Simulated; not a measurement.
# MgO2, a composed functional: a self-consistent calculation at fixed positions

Program: an electronic-structure code (development build), plane waves with its own PAW datasets. The cell is a crystal's, with a point defect. It was generated, and needn't be a real material.

## Input

Lengths are in Å, energies in eV and positions fractional. Keys for the starting density, mixing and convergence are left out.

```yaml
crystal:
  lattice:
    - [-2.381963, -0.042355, 2.292224]
    - [2.186481, -0.018225, 2.096742]
    - [0.02413, 4.558447, -0.060581]
  atoms:
    - { symbol: Mg, position: [0.999467, 0.021155, 0.004591] }
    - { symbol: O, position: [0.996598, 0.003479, 0.492647] }
    - { symbol: O, position: [0.492019, 0.507115, 0.011945] }
kpoints:
  mp_grid: { grid: [5, 6, 4], shift: [0.5, 0.5, 0.0] }
magnetization:
  spin_polarized: false
scf:
  occupations: { method: fermi_dirac }
  lower_state_search: "off"
hamiltonian:
  pseudopotentials: { kind: paw }
  xc: { exchange: b88, correlation: lda }
basis:
  ecutwfc: 420
```

## Result

- Free energy: -3089.0206 eV per cell, -1029.6735 eV per atom (its zero depends on the PAW datasets)
- Energy extrapolated to zero smearing: -3088.9233 eV per cell
- Valence electrons: 22
- k-points at the start of the run: 60
- Spin: not polarised

Electrons near each atom are the smooth valence density's integral over a sphere (radii in Å: Mg 1.40, O 0.95). The spheres may overlap, only waves up to 11 Å⁻¹ are summed, and the values aren't ionic charges.

| Atom | Electrons |
|---|---|
| Mg 1 | 8.98 |
| O 2 | 5.27 |
| O 3 | 5.49 |

Long-wave Fourier components of the smooth valence density, as its integral over the cell times exp(-iG·r), in electrons:

| h k l | d, Å | Re | Im |
|---|---|---|---|
| 0 0 1 | 4.557 | 8.22 | -0.90 |
| 1 0 0 | 3.302 | 7.19 | -0.12 |
| 0 1 0 | 3.027 | 6.95 | -0.84 |
| 1 0 -1 | 2.708 | -1.39 | -0.20 |
| 1 0 1 | 2.641 | -1.32 | -0.35 |
| 0 1 -1 | 2.536 | -1.18 | -0.54 |
| 0 1 1 | 2.507 | -1.18 | -0.70 |
| 0 0 2 | 2.279 | 13.2 | -0.60 |
| 1 -1 0 | 2.277 | 13.1 | 1.33 |
| 1 1 0 | 2.188 | 12.7 | -0.77 |
| 1 -1 -1 | 2.045 | 5.78 | 1.49 |
| 1 -1 1 | 2.030 | 5.86 | 0.42 |
| 1 1 -1 | 1.993 | 5.74 | -0.21 |
| 1 1 1 | 1.952 | 5.62 | -1.23 |

This state isn't known to be the ground state.
